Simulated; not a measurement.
# Se4Al2SbF, PBE with spin-orbit coupling: a self-consistent calculation at fixed positions

Program: an electronic-structure code (development build), plane waves with its own PAW datasets. The cell is a crystal's, with a point defect. It was generated, and needn't be a real material.

## Input

Lengths are in Å, energies in eV and positions fractional. Keys for the starting density, mixing and convergence are left out.

```yaml
crystal:
  lattice:
    - [-0.043154, 5.960111, 0.170965]
    - [5.805937, -0.043154, -0.061036]
    - [2.938105, 2.799621, -5.521738]
  atoms:
    - { symbol: Se, position: [0.355124, 0.395576, 0.759605] }
    - { symbol: Se, position: [0.598099, 0.145918, 0.293436] }
    - { symbol: Se, position: [0.931636, 0.84434, 0.699182] }
    - { symbol: Se, position: [0.097673, 0.609301, 0.283454] }
    - { symbol: Al, position: [0.804807, 0.291677, 0.463779] }
    - { symbol: Al, position: [0.5066, 0.482177, 0.01614] }
    - { symbol: Sb, position: [0.000645, 0.012477, 0.028644] }
    - { symbol: F, position: [0.588894, 0.622044, 0.280446] }
kpoints:
  mp_grid: { grid: [4, 4, 3], shift: [0.0, 0.0, 0.5] }
magnetization:
  noncollinear: true
  spin_orbit: true
scf:
  occupations: { method: fermi_dirac }
hamiltonian:
  pseudopotentials: { kind: paw_fr }
  xc: pbe
basis:
  ecutwfc: 420
```

## Result

- Free energy: -30248.1496 eV per cell, -3781.0187 eV per atom (its zero depends on the PAW datasets)
- Energy extrapolated to zero smearing: -30248.1379 eV per cell
- Valence electrons: 92
- k-points at the start of the run: 26
- Spin: spinor wavefunctions, with every site's spin moment under 0.01 μB

Electrons near each atom are the smooth valence density's integral over a sphere (radii in Å: Se 1.40, Al 1.40, Sb 1.40, F 0.96). The spheres may overlap, only waves up to 11 Å⁻¹ are summed, and the values aren't ionic charges.

| Atom | Electrons |
|---|---|
| Se 1 | 15.05 |
| Se 2 | 15.18 |
| Se 3 | 14.87 |
| Se 4 | 15.32 |
| Al 5 | 2.37 |
| Al 6 | 1.97 |
| Sb 7 | 13.07 |
| F 8 | 6.65 |

Long-wave Fourier components of the smooth valence density, as its integral over the cell times exp(-iG·r), in electrons:

| h k l | d, Å | Re | Im |
|---|---|---|---|
| 0 0 1 | 5.569 | 0.59 | -9.23 |
| 1 0 0 | 5.378 | 9.69 | -0.04 |
| 0 1 1 | 5.190 | 7.81 | -1.97 |
| 1 0 1 | 5.130 | 16.1 | 1.67 |
| 0 1 0 | 5.106 | -0.21 | 2.78 |
| 1 -1 0 | 4.185 | 15.3 | -6.20 |
| 1 1 1 | 4.127 | 4.03 | -6.08 |
| 1 -1 -1 | 3.437 | 13.0 | -32.7 |
| 1 1 0 | 3.357 | 10.4 | 39.3 |
| 1 1 2 | 3.277 | 6.97 | -41.5 |
| 1 -1 1 | 3.261 | 12.4 | 38.6 |
| 1 0 -1 | 3.234 | -1.36 | -9.27 |
| 0 1 2 | 3.156 | 24.3 | -14.0 |
| 0 1 -1 | 3.099 | 6.78 | -5.12 |

This state isn't known to be the ground state.
